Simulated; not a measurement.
# Pb2, a composed functional: a self-consistent calculation at fixed positions

Program: an electronic-structure code (development build), plane waves with its own PAW datasets. The system is an isolated atom, molecule or cluster in a periodic box.

## Input

Lengths are in Å, energies in eV and positions fractional. Keys for the starting density, mixing and convergence are left out.

```yaml
crystal:
  lattice:
    - [10.896635, 0.0, 0.0]
    - [0.0, 10.896635, 0.0]
    - [0.0, 0.0, 10.896635]
  atoms:
    - { symbol: Pb, position: [0.5, 0.5, 0.379615731], spin: 1.0 }
    - { symbol: Pb, position: [0.5, 0.5, 0.620384269], spin: 1.0 }
kpoints:
  mp_grid: { grid: [1, 1, 1], shift: [0.0, 0.0, 0.0] }
magnetization:
  spin_polarized: true
scf:
  occupations: { method: gaussian, width: 0.0333 }
hamiltonian:
  pseudopotentials: { kind: paw }
  xc: { exchange: rpbe, correlation: lyp }
basis:
  ecutwfc: 420
```

## Result

- Free energy: -23809.8674 eV per cell, -11904.9337 eV per atom (its zero depends on the PAW datasets)
- Energy extrapolated to zero smearing: -23809.8547 eV per cell
- Valence electrons: 28
- k-points at the start of the run: 1
- Spin: collinear
- Total spin moment of the cell: about 2.0 μB

Electrons near each atom are the smooth valence density's integral over a sphere (radii in Å: Pb 1.40). The spheres may overlap, only waves up to 11 Å⁻¹ are summed, and the values aren't ionic charges. The spin moments are the program's own, from other spheres that don't overlap.

| Atom | Electrons | Spin moment, μB |
|---|---|---|
| Pb 1 | 12.00 | 0.21 |
| Pb 2 | 12.00 | 0.21 |

Long-wave Fourier components of the smooth valence density, as its integral over the cell times exp(-iG·r), in electrons:

| h k l | d, Å | Re | Im |
|---|---|---|---|
| 0 0 1 | 10.897 | -19.2 | 0.00 |
| 0 1 0 | 10.897 | -26.4 | 0.00 |
| 1 0 0 | 10.897 | -26.4 | 0.00 |
| 0 1 1 | 7.705 | 18.1 | 0.00 |
| 0 1 -1 | 7.705 | 18.1 | 0.00 |
| 1 0 1 | 7.705 | 18.1 | 0.00 |
| 1 0 -1 | 7.705 | 18.1 | 0.00 |
| 1 1 0 | 7.705 | 24.9 | 0.00 |
| 1 -1 0 | 7.705 | 24.9 | 0.00 |
| 1 1 1 | 6.291 | -17.1 | 0.00 |
| 1 1 -1 | 6.291 | -17.1 | 0.00 |
| 1 -1 1 | 6.291 | -17.1 | 0.00 |
| 1 -1 -1 | 6.291 | -17.1 | 0.00 |
| 0 0 2 | 5.448 | 1.41 | 0.00 |

This state isn't known to be the ground state.
